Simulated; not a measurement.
# NiMoC2, r2SCAN: a self-consistent calculation at fixed positions

Program: an electronic-structure code (development build), plane waves with its own PAW datasets. The cell is a known structure type with other elements put in, at an estimated volume. It was generated, and needn't be a real material.

## Input

Lengths are in Å, energies in eV and positions fractional. Keys for the starting density, mixing and convergence are left out.

```yaml
crystal:
  lattice:
    - [-3.313935, 0.0, 0.0]
    - [0.0, -2.10571, 2.822947]
    - [0.0, 2.10571, 2.822947]
  atoms:
    - { symbol: Ni, position: [0.5, 0.612, 0.612] }
    - { symbol: Mo, position: [0.0, 0.0, 0.0] }
    - { symbol: C, position: [0.5, 0.149, 0.455] }
    - { symbol: C, position: [0.5, 0.455, 0.149] }
kpoints:
  mp_grid: { grid: [5, 5, 5], shift: [0.0, 0.0, 0.0] }
magnetization:
  spin_polarized: false
scf:
  occupations: { method: fermi_dirac }
  lower_state_search: "off"
hamiltonian:
  pseudopotentials: { kind: paw }
  xc: r2scan
basis:
  ecutwfc: 500
```

## Result

- Free energy: -11313.2775 eV per cell, -2828.3194 eV per atom (its zero depends on the PAW datasets)
- Energy extrapolated to zero smearing: -11313.2283 eV per cell
- Valence electrons: 40
- k-points at the start of the run: 27
- Spin: not polarised

Electrons near each atom are the smooth valence density's integral over a sphere (radii in Å: Ni 1.38, Mo 1.40, C 1.06). The spheres may overlap, only waves up to 11 Å⁻¹ are summed, and the values aren't ionic charges.

| Atom | Electrons |
|---|---|
| Ni 1 | 19.26 |
| Mo 2 | 12.50 |
| C 3 | 4.62 |
| C 4 | 4.62 |

Long-wave Fourier components of the smooth valence density, as its integral over the cell times exp(-iG·r), in electrons:

| h k l | d, Å | Re | Im |
|---|---|---|---|
| 0 0 1 | 3.376 | -3.34 | 6.49 |
| 0 1 0 | 3.376 | -3.34 | 6.49 |
| 1 0 0 | 3.314 | -10.9 | 0.00 |
| 0 1 1 | 2.823 | 5.86 | -10.4 |
| 1 0 1 | 2.365 | 15.4 | -5.81 |
| 1 0 -1 | 2.365 | 15.4 | 5.81 |
| 1 1 0 | 2.365 | 15.4 | -5.81 |
| 1 -1 0 | 2.365 | 15.4 | 5.81 |
| 1 1 1 | 2.149 | 5.47 | 9.16 |
| 1 -1 -1 | 2.149 | 5.47 | -9.16 |
| 0 1 -1 | 2.106 | 14.6 | 0.00 |
| 1 1 -1 | 1.777 | -5.47 | 0.00 |
| 1 -1 1 | 1.777 | -5.47 | 0.00 |
| 0 1 2 | 1.718 | 8.71 | 8.34 |

This state isn't known to be the ground state.
